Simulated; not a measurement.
# KHoS2, PBE0: a self-consistent calculation at fixed positions

Program: an electronic-structure code (development build), plane waves with its own PAW datasets. The cell is a known structure type with other elements put in, at an estimated volume. It was generated, and needn't be a real material.

## Input

Lengths are in Å, energies in eV and positions fractional. Keys for the starting density, mixing and convergence are left out.

```yaml
crystal:
  lattice:
    - [4.118798, 0.0, 0.0]
    - [-2.059399, 3.566987, 0.0]
    - [-2.059399, 1.188996, 7.223056]
  atoms:
    - { symbol: K, position: [0.0, 0.0, 0.0], spin: 0.0 }
    - { symbol: Ho, position: [0.5, 0.5, 0.5], spin: 4.0 }
    - { symbol: S, position: [0.23595, 0.76405, 0.70785], spin: 0.0 }
    - { symbol: S, position: [0.76405, 0.23595, 0.29215], spin: 0.0 }
kpoints:
  mp_grid: { grid: [3, 3, 2], shift: [0, 0, 0] }
magnetization:
  spin_polarized: true
scf:
  occupations: { method: fermi_dirac, width: 0.0134 }
hamiltonian:
  pseudopotentials: { kind: paw }
  xc: pbe0
basis:
  ecutwfc: 420
```

## Result

The hybrid ran on the mesh above. Its free energy and density were then corrected to a 5×5×3 mesh, by adding the change that a PBE run showed between the two meshes.

- Free energy: -14670.5561 eV per cell, -3667.6390 eV per atom (its zero depends on the PAW datasets)
- Valence electrons: 42
- Spin: collinear
- Total spin moment of the cell: about 4.0 μB

Electrons near each atom are the smooth valence density's integral over a sphere (radii in Å: K 1.40, Ho 1.40, S 1.32). The spheres may overlap, only waves up to 11 Å⁻¹ are summed, and the values aren't ionic charges. The spin moments are the program's own, from other spheres that don't overlap.

| Atom | Electrons | Spin moment, μB |
|---|---|---|
| K 1 | 7.86 | 0.00 |
| Ho 2 | 18.59 | 4.00 |
| S 3 | 5.39 | -0.01 |
| S 4 | 5.39 | -0.01 |

Long-wave Fourier components of the smooth valence density, as its integral over the cell times exp(-iG·r), in electrons:

| h k l | d, Å | Re | Im |
|---|---|---|---|
| 0 0 1 | 7.223 | -13.8 | 0.00 |
| 0 0 2 | 3.611 | 14.7 | 0.00 |
| 1 0 0 | 3.520 | -8.30 | 0.00 |
| 0 1 0 | 3.520 | -8.30 | 0.00 |
| 1 -1 -1 | 3.520 | -8.30 | 0.00 |
| 0 1 1 | 3.388 | 13.6 | 0.00 |
| 1 0 -1 | 3.388 | 13.6 | 0.00 |
| 1 -1 0 | 3.388 | 13.6 | 0.00 |
| 0 1 -1 | 2.979 | 23.3 | 0.00 |
| 1 0 1 | 2.979 | 23.3 | 0.00 |
| 1 -1 -2 | 2.979 | 23.3 | 0.00 |
| 0 1 2 | 2.754 | -5.95 | 0.00 |
| 1 0 -2 | 2.754 | -5.95 | 0.00 |
| 1 -1 1 | 2.754 | -5.95 | 0.00 |

This state isn't known to be the ground state. A hybrid can settle in a wrong state on a partly filled d or f shell, so these values are doubtful.
